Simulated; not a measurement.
# O2Zr2Br6, r2SCAN: a self-consistent calculation at fixed positions

Program: an electronic-structure code (development build), plane waves with its own PAW datasets. The cell is a known structure type with other elements put in, at an estimated volume. It was generated, and needn't be a real material.

## Input

Lengths are in Å, energies in eV and positions fractional. Keys for the starting density, mixing and convergence are left out.

```yaml
crystal:
  lattice:
    - [0.0, 3.811382, 0.0]
    - [8.325276, -1.905691, 0.0]
    - [3.689587, 0.0, -8.4171]
  atoms:
    - { symbol: O, position: [0.731, 0.462, 0.579] }
    - { symbol: O, position: [0.269, 0.538, 0.421] }
    - { symbol: Zr, position: [0.196, 0.392, 0.6849] }
    - { symbol: Zr, position: [0.804, 0.608, 0.3151] }
    - { symbol: Br, position: [0.33, 0.66, 0.7505] }
    - { symbol: Br, position: [0.67, 0.34, 0.2495] }
    - { symbol: Br, position: [0.6169, 0.2338, 0.9341] }
    - { symbol: Br, position: [0.3831, 0.7662, 0.0659] }
    - { symbol: Br, position: [0.0479, 0.0958, 0.6497] }
    - { symbol: Br, position: [0.9521, 0.9042, 0.3503] }
kpoints:
  mp_grid: { grid: [5, 3, 2], shift: [0.5, 0.5, 0.0] }
magnetization:
  spin_polarized: false
scf:
  occupations: { method: gaussian, width: 0.0304 }
  lower_state_search: "off"
hamiltonian:
  pseudopotentials: { kind: paw }
  xc: r2scan
total_charge: 1
basis:
  ecutwfc: 500
```

## Result

- Free energy: -26298.7295 eV per cell, -2629.8729 eV per atom (its zero depends on the PAW datasets)
- Energy extrapolated to zero smearing: -26298.7247 eV per cell
- Valence electrons: 77
- k-points at the start of the run: 16
- Spin: not polarised

Electrons near each atom are the smooth valence density's integral over a sphere (radii in Å: O 0.95, Zr 1.40, Br 1.40). The spheres may overlap, only waves up to 11 Å⁻¹ are summed, and the values aren't ionic charges.

| Atom | Electrons |
|---|---|
| O 1 | 5.71 |
| O 2 | 5.71 |
| Zr 3 | 9.96 |
| Zr 4 | 9.96 |
| Br 5 | 5.94 |
| Br 6 | 5.94 |
| Br 7 | 5.94 |
| Br 8 | 5.94 |
| Br 9 | 5.91 |
| Br 10 | 5.91 |

Long-wave Fourier components of the smooth valence density, as its integral over the cell times exp(-iG·r), in electrons:

| h k l | d, Å | Re | Im |
|---|---|---|---|
| 0 0 1 | 8.417 | -14.6 | 0.00 |
| 0 1 0 | 7.625 | -22.6 | 0.00 |
| 0 1 1 | 7.292 | 24.6 | 0.00 |
| 0 1 -1 | 4.777 | -0.39 | 0.00 |
| 0 1 2 | 4.534 | -1.55 | 0.00 |
| 0 0 2 | 4.209 | -10.5 | 0.00 |
| 0 2 1 | 4.156 | -20.0 | 0.00 |
| 0 2 0 | 3.812 | 3.83 | 0.00 |
| 1 0 0 | 3.698 | 1.48 | 0.00 |
| 1 -1 0 | 3.698 | 1.48 | 0.00 |
| 0 2 2 | 3.646 | 8.35 | 0.00 |
| 1 0 1 | 3.514 | 3.40 | 0.00 |
| 1 -1 -1 | 3.514 | 3.40 | 0.00 |
| 1 0 -1 | 3.270 | -20.6 | 0.00 |

This state isn't known to be the ground state.
